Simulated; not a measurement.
# Ni2Hf4, PBE: a self-consistent calculation at fixed positions

Program: an electronic-structure code (development build), plane waves with its own PAW datasets. The cell is strained, with displaced atoms. It was generated, and needn't be a real material.

## Input

Lengths are in Å, energies in eV and positions fractional. Keys for the starting density, mixing and convergence are left out.

```yaml
crystal:
  lattice:
    - [-3.196223, 3.280663, 2.482076]
    - [3.320393, -3.42713, 2.812127]
    - [3.104374, 3.33528, -2.660697]
  atoms:
    - { symbol: Ni, position: [0.271343, 0.235951, 0.035019] }
    - { symbol: Ni, position: [0.743737, 0.758327, 0.983638] }
    - { symbol: Hf, position: [0.664465, 0.128371, 0.874175] }
    - { symbol: Hf, position: [0.098215, 0.28334, 0.52071] }
    - { symbol: Hf, position: [0.401673, 0.901494, 0.248056] }
    - { symbol: Hf, position: [0.919593, 0.711282, 0.545185] }
kpoints:
  mp_grid: { grid: [5, 4, 4], shift: [0.0, 0.5, 0.5] }
magnetization:
  spin_polarized: false
scf:
  occupations: { method: cold, width: 0.1869 }
  lower_state_search: "off"
hamiltonian:
  pseudopotentials: { kind: paw }
  xc: pbe
basis:
  ecutwfc: 420
```

## Result

- Free energy: -74565.3898 eV per cell, -12427.5650 eV per atom (its zero depends on the PAW datasets)
- Energy extrapolated to zero smearing: -74565.3932 eV per cell
- Valence electrons: 140
- k-points at the start of the run: 40
- Spin: not polarised

Electrons near each atom are the smooth valence density's integral over a sphere (radii in Å: Ni 1.38, Hf 1.40). The spheres may overlap, only waves up to 11 Å⁻¹ are summed, and the values aren't ionic charges.

| Atom | Electrons |
|---|---|
| Ni 1 | 17.82 |
| Ni 2 | 17.82 |
| Hf 3 | 24.13 |
| Hf 4 | 24.06 |
| Hf 5 | 24.08 |
| Hf 6 | 24.07 |

Long-wave Fourier components of the smooth valence density, as its integral over the cell times exp(-iG·r), in electrons:

| h k l | d, Å | Re | Im |
|---|---|---|---|
| 1 -1 0 | 4.665 | 2.80 | 1.82 |
| 0 0 1 | 4.544 | 4.63 | 0.78 |
| 0 1 -1 | 4.239 | 6.85 | -0.40 |
| 0 1 0 | 4.174 | 24.2 | -3.07 |
| 1 0 0 | 4.023 | 4.75 | 3.94 |
| 1 0 -1 | 3.990 | -13.4 | -1.92 |
| 1 -1 1 | 3.303 | 2.04 | 7.86 |
| 1 -1 -1 | 3.209 | 3.99 | -4.87 |
| 1 -2 1 | 2.669 | 46.0 | -13.2 |
| 1 1 -1 | 2.642 | 27.2 | 5.68 |
| 1 -2 0 | 2.627 | -51.5 | 2.83 |
| 0 1 -2 | 2.575 | -25.1 | -22.8 |
| 0 1 1 | 2.532 | 26.6 | -13.4 |
| 1 0 1 | 2.518 | -55.8 | 23.6 |

This state isn't known to be the ground state.
